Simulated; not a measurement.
# Sm2Cu4Si2C2, PBE +U: a self-consistent calculation at fixed positions

Program: an electronic-structure code (development build), plane waves with its own PAW datasets. The cell is a known structure type with other elements put in, at an estimated volume. It was generated, and needn't be a real material.

## Input

Lengths are in Å, energies in eV and positions fractional. Keys for the starting density, mixing and convergence are left out.

```yaml
crystal:
  lattice:
    - [3.80786693, 0.0, 0.0]
    - [1.90393297, -5.50251636, 0.0]
    - [0.0, 0.0, -7.11564002]
  atoms:
    - { symbol: Sm, position: [0.04809, 0.90382, 0.75], spin: 5.0 }
    - { symbol: Sm, position: [0.95191, 0.09618, 0.25], spin: -5.0 }
    - { symbol: Cu, position: [0.66488, 0.67024, 0.44238], spin: 1.0 }
    - { symbol: Cu, position: [0.33512, 0.32976, 0.94238], spin: -1.0 }
    - { symbol: Cu, position: [0.33512, 0.32976, 0.55762], spin: 1.0 }
    - { symbol: Cu, position: [0.66488, 0.67024, 0.05762], spin: -1.0 }
    - { symbol: Si, position: [0.76927, 0.46146, 0.75] }
    - { symbol: Si, position: [0.23073, 0.53854, 0.25] }
    - { symbol: C, position: [0.5, 0.0, 0.0] }
    - { symbol: C, position: [0.5, 0.0, 0.5] }
kpoints:
  mp_grid: { grid: [5, 3, 3], shift: [0.0, 0.5, 0.5] }
magnetization:
  spin_polarized: true
scf:
  occupations: { method: fermi_dirac }
hamiltonian:
  pseudopotentials: { kind: paw }
  xc: pbe
  hubbard:
    projectors: all-electron-ortho-atomic
    sites:
      - { species: Cu, l: d, u_eff: 5.78 }
      - { species: Sm, l: f, u_eff: 6.79 }
basis:
  ecutwfc: 420
```

## Result

- Free energy: -44756.8044 eV per cell, -4475.6804 eV per atom (its zero depends on the PAW datasets)
- Energy extrapolated to zero smearing: -44756.7269 eV per cell
- Valence electrons: 124
- k-points at the start of the run: 23
- Spin: collinear
- Total spin moment of the cell: about 0.0 μB

Electrons near each atom are the smooth valence density's integral over a sphere (radii in Å: Sm 1.40, Cu 1.40, Si 1.40, C 1.06). The spheres may overlap, only waves up to 11 Å⁻¹ are summed, and the values aren't ionic charges. The spin moments are the program's own, from other spheres that don't overlap.

| Atom | Electrons | Spin moment, μB |
|---|---|---|
| Sm 1 | 13.64 | 4.99 |
| Sm 2 | 13.64 | -4.99 |
| Cu 3 | 19.06 | 0.00 |
| Cu 4 | 19.06 | 0.00 |
| Cu 5 | 19.06 | 0.00 |
| Cu 6 | 19.06 | 0.00 |
| Si 7 | 3.40 | 0.01 |
| Si 8 | 3.40 | -0.01 |
| C 9 | 3.75 | 0.00 |
| C 10 | 3.75 | 0.00 |

Long-wave Fourier components of the smooth valence density, as its integral over the cell times exp(-iG·r), in electrons:

| h k l | d, Å | Re | Im |
|---|---|---|---|
| 0 1 0 | 5.503 | -10.6 | 0.00 |
| 0 1 1 | 4.353 | 8.67 | 0.00 |
| 0 1 -1 | 4.353 | -8.67 | 0.00 |
| 1 0 0 | 3.599 | -18.0 | 0.00 |
| 1 1 0 | 3.599 | -18.0 | 0.00 |
| 0 0 2 | 3.558 | 29.2 | 0.00 |
| 1 0 1 | 3.211 | 21.2 | 0.00 |
| 1 0 -1 | 3.211 | -21.2 | 0.00 |
| 1 1 1 | 3.211 | -21.2 | 0.00 |
| 1 1 -1 | 3.211 | 21.2 | 0.00 |
| 0 1 2 | 2.988 | -28.3 | 0.00 |
| 0 1 -2 | 2.988 | -28.3 | 0.00 |
| 0 2 0 | 2.751 | -18.9 | 0.00 |
| 1 2 0 | 2.642 | 59.4 | 0.00 |

This state isn't known to be the ground state. An open f shell has many self-consistent states, and a run often ends in a higher one.
